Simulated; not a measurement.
# Ti2Ag4O4, r2SCAN +U: a self-consistent calculation at fixed positions

Program: an electronic-structure code (development build), plane waves with its own PAW datasets. The cell is a known structure type with other elements put in, at an estimated volume. It was generated, and needn't be a real material.

## Input

Lengths are in Å, energies in eV and positions fractional. Keys for the starting density, mixing and convergence are left out.

```yaml
crystal:
  lattice:
    - [3.02001966, 0.0, 0.0]
    - [-1.51000983, 2.61541631, 0.0]
    - [-3.02001966, 1.74361155, 16.57339486]
  atoms:
    - { symbol: Ti, position: [0.0, 0.0, 0.0], spin: 1.0 }
    - { symbol: Ti, position: [0.0, 0.0, 0.5], spin: -1.0 }
    - { symbol: Ag, position: [0.21395, 0.78605, 0.320925], spin: 0.0 }
    - { symbol: Ag, position: [0.21395, 0.78605, 0.820925], spin: 0.0 }
    - { symbol: Ag, position: [0.78605, 0.21395, 0.179075], spin: 0.0 }
    - { symbol: Ag, position: [0.78605, 0.21395, 0.679075], spin: 0.0 }
    - { symbol: O, position: [0.37589, 0.62411, 0.063835], spin: 0.0 }
    - { symbol: O, position: [0.37589, 0.62411, 0.563835], spin: 0.0 }
    - { symbol: O, position: [0.62411, 0.37589, 0.436165], spin: 0.0 }
    - { symbol: O, position: [0.62411, 0.37589, 0.936165], spin: 0.0 }
kpoints:
  mp_grid: { grid: [7, 7, 1], shift: [0.0, 0.0, 0.5] }
magnetization:
  spin_polarized: true
scf:
  occupations: { method: fermi_dirac }
hamiltonian:
  pseudopotentials: { kind: paw }
  xc: r2scan
  hubbard:
    projectors: all-electron-ortho-atomic
    sites: [{ species: Ti, l: d, u_eff: 6.77 }]
basis:
  ecutwfc: 500
```

## Result

- Free energy: -37696.2384 eV per cell, -3769.6238 eV per atom (its zero depends on the PAW datasets)
- Energy extrapolated to zero smearing: -37696.2069 eV per cell
- Valence electrons: 124
- k-points at the start of the run: 16
- Spin: collinear
- Total spin moment of the cell: about 0.0 μB

Electrons near each atom are the smooth valence density's integral over a sphere (radii in Å: Ti 1.40, Ag 1.40, O 0.95). The spheres may overlap, only waves up to 11 Å⁻¹ are summed, and the values aren't ionic charges. The spin moments are the program's own, from other spheres that don't overlap.

| Atom | Electrons | Spin moment, μB |
|---|---|---|
| Ti 1 | 11.51 | 0.74 |
| Ti 2 | 11.51 | -0.74 |
| Ag 3 | 17.96 | 0.00 |
| Ag 4 | 17.96 | 0.00 |
| Ag 5 | 17.96 | 0.00 |
| Ag 6 | 17.96 | 0.00 |
| O 7 | 5.82 | -0.01 |
| O 8 | 5.82 | 0.01 |
| O 9 | 5.82 | 0.01 |
| O 10 | 5.82 | -0.01 |

Long-wave Fourier components of the smooth valence density, as its integral over the cell times exp(-iG·r), in electrons:

| h k l | d, Å | Re | Im |
|---|---|---|---|
| 0 0 2 | 8.287 | -6.84 | 0.00 |
| 0 0 4 | 4.143 | 4.42 | 0.00 |
| 0 0 6 | 2.762 | 42.8 | 0.00 |
| 0 1 0 | 2.601 | 11.4 | 0.00 |
| 1 0 0 | 2.601 | 11.4 | 0.00 |
| 1 -1 -2 | 2.601 | 11.2 | 0.00 |
| 0 1 2 | 2.559 | -27.0 | 0.00 |
| 1 0 -2 | 2.559 | -27.0 | 0.00 |
| 1 -1 0 | 2.559 | -27.2 | 0.00 |
| 0 1 -2 | 2.411 | 22.5 | 0.00 |
| 1 0 2 | 2.411 | 22.5 | 0.00 |
| 1 -1 -4 | 2.411 | 22.3 | 0.00 |
| 0 1 4 | 2.315 | 58.7 | 0.00 |
| 1 -1 2 | 2.315 | 58.5 | 0.00 |

This state isn't known to be the ground state.
